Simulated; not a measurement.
# Ni4B2O8, LDA +U: a self-consistent calculation at fixed positions

Program: an electronic-structure code (development build), plane waves with its own PAW datasets. The cell is a known structure type with other elements put in, at an estimated volume. It was generated, and needn't be a real material.

## Input

Lengths are in Å, energies in eV and positions fractional. Keys for the starting density, mixing and convergence are left out.

```yaml
crystal:
  lattice:
    - [0.0, 3.89255741, 3.89255741]
    - [3.89255741, 0.0, 3.89255741]
    - [3.89255741, 3.89255741, 0.0]
  atoms:
    - { symbol: Ni, position: [0.5, 0.5, 0.5] }
    - { symbol: Ni, position: [0.0, 0.5, 0.5] }
    - { symbol: Ni, position: [0.5, 0.5, 0.0] }
    - { symbol: Ni, position: [0.5, 0.0, 0.5] }
    - { symbol: B, position: [0.125, 0.125, 0.125] }
    - { symbol: B, position: [0.875, 0.875, 0.875] }
    - { symbol: O, position: [0.2439, 0.2439, 0.2439] }
    - { symbol: O, position: [0.2317, 0.7561, 0.7561] }
    - { symbol: O, position: [0.2439, 0.2439, 0.7683] }
    - { symbol: O, position: [0.7561, 0.2317, 0.7561] }
    - { symbol: O, position: [0.7683, 0.2439, 0.2439] }
    - { symbol: O, position: [0.7561, 0.7561, 0.7561] }
    - { symbol: O, position: [0.2439, 0.7683, 0.2439] }
    - { symbol: O, position: [0.7561, 0.7561, 0.2317] }
kpoints:
  mp_grid: { grid: [4, 4, 4], shift: [0.0, 0.0, 0.0] }
magnetization:
  spin_polarized: false
scf:
  occupations: { method: fermi_dirac, width: 0.0115 }
  lower_state_search: "off"
hamiltonian:
  pseudopotentials: { kind: paw }
  xc: lda
  hubbard:
    projectors: all-electron-ortho-atomic
    sites: [{ species: Ni, l: d, u_eff: 5.5 }]
basis:
  ecutwfc: 420
```

## Result

- Free energy: -27819.0763 eV per cell, -1987.0769 eV per atom (its zero depends on the PAW datasets)
- Energy extrapolated to zero smearing: -27819.0730 eV per cell
- Valence electrons: 126
- k-points at the start of the run: 8
- Spin: not polarised

Electrons near each atom are the smooth valence density's integral over a sphere (radii in Å: Ni 1.38, B 1.15, O 0.95). The spheres may overlap, only waves up to 11 Å⁻¹ are summed, and the values aren't ionic charges.

| Atom | Electrons |
|---|---|
| Ni 1 | 18.28 |
| Ni 2 | 18.28 |
| Ni 3 | 18.28 |
| Ni 4 | 18.28 |
| B 5 | 3.61 |
| B 6 | 3.61 |
| O 7 | 5.68 |
| O 8 | 5.68 |
| O 9 | 5.68 |
| O 10 | 5.68 |
| O 11 | 5.68 |
| O 12 | 5.68 |
| O 13 | 5.68 |
| O 14 | 5.68 |

Eigenvalues of the Hubbard occupation matrices (for one spin):

- Ni 1 3d: 0.63 0.63 0.99 0.99 0.99
- Ni 2 3d: 0.63 0.63 0.99 0.99 0.99
- Ni 3 3d: 0.63 0.63 0.99 0.99 0.99
- Ni 4 3d: 0.63 0.63 0.99 0.99 0.99

Long-wave Fourier components of the smooth valence density, as its integral over the cell times exp(-iG·r), in electrons:

| h k l | d, Å | Re | Im |
|---|---|---|---|
| 0 0 1 | 4.495 | -26.1 | 0.00 |
| 0 1 0 | 4.495 | -26.1 | 0.00 |
| 1 0 0 | 4.495 | -26.1 | 0.00 |
| 1 1 1 | 4.495 | 26.1 | 0.00 |
| 0 1 -1 | 2.752 | 2.02 | 0.00 |
| 1 0 -1 | 2.752 | 2.02 | 0.00 |
| 1 1 2 | 2.752 | -2.02 | 0.00 |
| 1 2 1 | 2.752 | -2.02 | 0.00 |
| 1 -1 0 | 2.752 | 2.02 | 0.00 |
| 2 1 1 | 2.752 | -2.02 | 0.00 |
| 0 1 2 | 2.347 | -25.1 | 0.00 |
| 0 2 1 | 2.347 | -25.1 | 0.00 |
| 1 0 2 | 2.347 | -25.1 | 0.00 |
| 1 1 -1 | 2.347 | 25.1 | 0.00 |

This state isn't known to be the ground state.
